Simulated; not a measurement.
# Ge2V6, LDA: a self-consistent calculation at fixed positions

Program: an electronic-structure code (development build), plane waves with its own PAW datasets. The cell is strained, with displaced atoms. It was generated, and needn't be a real material.

## Input

Lengths are in Å, energies in eV and positions fractional. Keys for the starting density, mixing and convergence are left out.

```yaml
crystal:
  lattice:
    - [4.80692, 0.0084, -0.027257]
    - [0.0084, 4.753484, 0.003166]
    - [-0.027257, 0.003166, 4.769409]
  atoms:
    - { symbol: Ge, position: [0.998203, 0.009314, 0.992556] }
    - { symbol: Ge, position: [0.521496, 0.513731, 0.521376] }
    - { symbol: V, position: [0.257835, 0.004901, 0.507285] }
    - { symbol: V, position: [0.50673, 0.755391, 0.010101] }
    - { symbol: V, position: [0.755172, 0.996472, 0.512861] }
    - { symbol: V, position: [0.516705, 0.26124, 0.999179] }
    - { symbol: V, position: [0.992422, 0.500336, 0.750642] }
    - { symbol: V, position: [0.002695, 0.491885, 0.249369] }
kpoints:
  mp_grid: { grid: [4, 4, 4], shift: [0.5, 0.0, 0.0] }
magnetization:
  spin_polarized: false
scf:
  occupations: { method: fermi_dirac, width: 0.0401 }
  lower_state_search: "off"
hamiltonian:
  pseudopotentials: { kind: paw }
  xc: lda
basis:
  ecutwfc: 420
```

## Result

- Free energy: -25596.7583 eV per cell, -3199.5948 eV per atom (its zero depends on the PAW datasets)
- Energy extrapolated to zero smearing: -25596.7211 eV per cell
- Valence electrons: 106
- k-points at the start of the run: 32
- Spin: not polarised

Electrons near each atom are the smooth valence density's integral over a sphere (radii in Å: Ge 1.40, V 1.40). The spheres may overlap, only waves up to 11 Å⁻¹ are summed, and the values aren't ionic charges.

| Atom | Electrons |
|---|---|
| Ge 1 | 13.45 |
| Ge 2 | 13.48 |
| V 3 | 12.49 |
| V 4 | 12.54 |
| V 5 | 12.58 |
| V 6 | 12.55 |
| V 7 | 12.59 |
| V 8 | 12.50 |

Long-wave Fourier components of the smooth valence density, as its integral over the cell times exp(-iG·r), in electrons:

| h k l | d, Å | Re | Im |
|---|---|---|---|
| 1 0 0 | 4.807 | -0.02 | 3.69 |
| 0 0 1 | 4.769 | 0.20 | 2.90 |
| 0 1 0 | 4.753 | -0.36 | -0.27 |
| 1 0 -1 | 3.405 | 3.68 | 0.45 |
| 1 1 0 | 3.386 | 2.50 | -3.61 |
| 1 -1 0 | 3.374 | 2.58 | 0.38 |
| 0 1 1 | 3.369 | 2.00 | -1.21 |
| 1 0 1 | 3.366 | 1.51 | -0.28 |
| 0 1 -1 | 3.365 | 1.91 | -1.64 |
| 1 1 -1 | 2.770 | 2.00 | -0.18 |
| 1 -1 -1 | 2.766 | -1.72 | -0.58 |
| 1 1 1 | 2.752 | 1.13 | 3.16 |
| 1 -1 1 | 2.743 | 0.73 | 2.79 |
| 2 0 0 | 2.403 | 30.3 | -2.53 |

This state isn't known to be the ground state.
